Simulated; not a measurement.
# Se2Si2Zr2, a composed functional: a self-consistent calculation at fixed positions

Program: an electronic-structure code (development build), plane waves with its own PAW datasets. The cell is a known structure type with other elements put in, at an estimated volume. It was generated, and needn't be a real material.

## Input

Lengths are in Å, energies in eV and positions fractional. Keys for the starting density, mixing and convergence are left out.

```yaml
crystal:
  lattice:
    - [3.644635, 0.0, 0.0]
    - [0.0, 3.644635, 0.0]
    - [0.0, 0.0, 8.283728]
  atoms:
    - { symbol: Se, position: [0.0, 0.5, 0.622] }
    - { symbol: Se, position: [0.5, 0.0, 0.378] }
    - { symbol: Si, position: [0.0, 0.0, 0.0] }
    - { symbol: Si, position: [0.5, 0.5, 0.0] }
    - { symbol: Zr, position: [0.0, 0.5, 0.2725] }
    - { symbol: Zr, position: [0.5, 0.0, 0.7275] }
kpoints:
  mp_grid: { grid: [3, 3, 1], shift: [0, 0, 0] }
magnetization:
  spin_polarized: false
scf:
  occupations: { method: fermi_dirac }
hamiltonian:
  pseudopotentials: { kind: paw }
  xc: { exchange: pbe, correlation: pbe, exx: { coeff: 0.324 } }
basis:
  ecutwfc: 420
```

## Result

The hybrid ran on the mesh above. Its free energy and density were then corrected to a 5×5×2 mesh, by adding the change that a PBE run showed between the two meshes.

- Free energy: -20594.9947 eV per cell, -3432.4991 eV per atom (its zero depends on the PAW datasets)
- Valence electrons: 64
- k-points at the start of the run: 3
- Spin: not polarised

Electrons near each atom are the smooth valence density's integral over a sphere (radii in Å: Se 1.40, Si 1.40, Zr 1.40). The spheres may overlap, only waves up to 11 Å⁻¹ are summed, and the values aren't ionic charges.

| Atom | Electrons |
|---|---|
| Se 1 | 15.30 |
| Se 2 | 15.30 |
| Si 3 | 3.42 |
| Si 4 | 3.42 |
| Zr 5 | 9.99 |
| Zr 6 | 9.99 |

Long-wave Fourier components of the smooth valence density, as its integral over the cell times exp(-iG·r), in electrons:

| h k l | d, Å | Re | Im |
|---|---|---|---|
| 0 0 1 | 8.284 | -17.9 | 0.00 |
| 0 0 2 | 4.142 | -10.2 | 0.00 |
| 0 1 1 | 3.336 | 0.00 | -3.13 |
| 0 1 -1 | 3.336 | 0.00 | 3.13 |
| 1 0 1 | 3.336 | 0.00 | 3.13 |
| 1 0 -1 | 3.336 | 0.00 | -3.13 |
| 0 0 3 | 2.761 | 19.4 | 0.00 |
| 0 1 2 | 2.736 | 0.00 | 17.6 |
| 0 1 -2 | 2.736 | 0.00 | -17.6 |
| 1 0 2 | 2.736 | 0.00 | -17.6 |
| 1 0 -2 | 2.736 | 0.00 | 17.6 |
| 1 1 0 | 2.577 | -27.9 | 0.00 |
| 1 -1 0 | 2.577 | -27.9 | 0.00 |
| 1 1 1 | 2.461 | 15.8 | 0.00 |

This state isn't known to be the ground state.
